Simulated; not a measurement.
# Ta2N2, PBE: a self-consistent calculation at fixed positions

Program: an electronic-structure code (development build), plane waves with its own PAW datasets. The cell matches entry 9008876 of the Crystallography Open Database, at 1.019 times its volume per atom.

## Input

Lengths are in Å, energies in eV and positions fractional. Keys for the starting density, mixing and convergence are left out.

```yaml
crystal:
  lattice:
    - [3.068782, 0.0, 0.0]
    - [-1.534391, 2.657645, 0.0]
    - [0.0, 0.0, 4.97042]
  atoms:
    - { symbol: Ta, position: [0.33333, 0.66667, 0.0] }
    - { symbol: Ta, position: [0.66666, 0.33333, 0.5] }
    - { symbol: "N", position: [0.33333, 0.66667, 0.385] }
    - { symbol: "N", position: [0.66666, 0.33333, 0.885] }
kpoints:
  mp_grid: { grid: [7, 7, 4], shift: [0.0, 0.0, 0.0] }
magnetization:
  spin_polarized: false
scf:
  occupations: { method: fermi_dirac }
  lower_state_search: "off"
hamiltonian:
  pseudopotentials: { kind: paw }
  xc: pbe
basis:
  ecutwfc: 420
```

## Result

- Free energy: -20630.6165 eV per cell, -5157.6541 eV per atom (its zero depends on the PAW datasets)
- Energy extrapolated to zero smearing: -20630.5932 eV per cell
- Valence electrons: 36
- k-points at the start of the run: 24
- Spin: not polarised

Electrons near each atom are the smooth valence density's integral over a sphere (radii in Å: Ta 1.40, N 1.02). The spheres may overlap, only waves up to 11 Å⁻¹ are summed, and the values aren't ionic charges.

| Atom | Electrons |
|---|---|
| Ta 1 | 12.91 |
| Ta 2 | 12.91 |
| N 3 | 5.71 |
| N 4 | 5.71 |

Long-wave Fourier components of the smooth valence density, as its integral over the cell times exp(-iG·r), in electrons:

| h k l | d, Å | Re | Im |
|---|---|---|---|
| 0 1 0 | 2.658 | -8.81 | 0.00 |
| 1 0 0 | 2.658 | -8.81 | 0.00 |
| 1 -1 0 | 2.658 | -8.81 | 0.00 |
| 0 0 2 | 2.485 | 11.2 | 5.74 |
| 0 1 1 | 2.344 | 3.14 | 4.66 |
| 0 1 -1 | 2.344 | -3.14 | 4.66 |
| 1 0 1 | 2.344 | -3.14 | -4.66 |
| 1 0 -1 | 2.344 | 3.14 | -4.66 |
| 1 -1 1 | 2.344 | 3.14 | 4.66 |
| 1 -1 -1 | 2.344 | -3.14 | 4.66 |
| 0 1 2 | 1.815 | -3.05 | -1.84 |
| 0 1 -2 | 1.815 | -3.05 | 1.84 |
| 1 0 2 | 1.815 | -3.05 | -1.84 |
| 1 0 -2 | 1.815 | -3.05 | 1.84 |

This state isn't known to be the ground state.
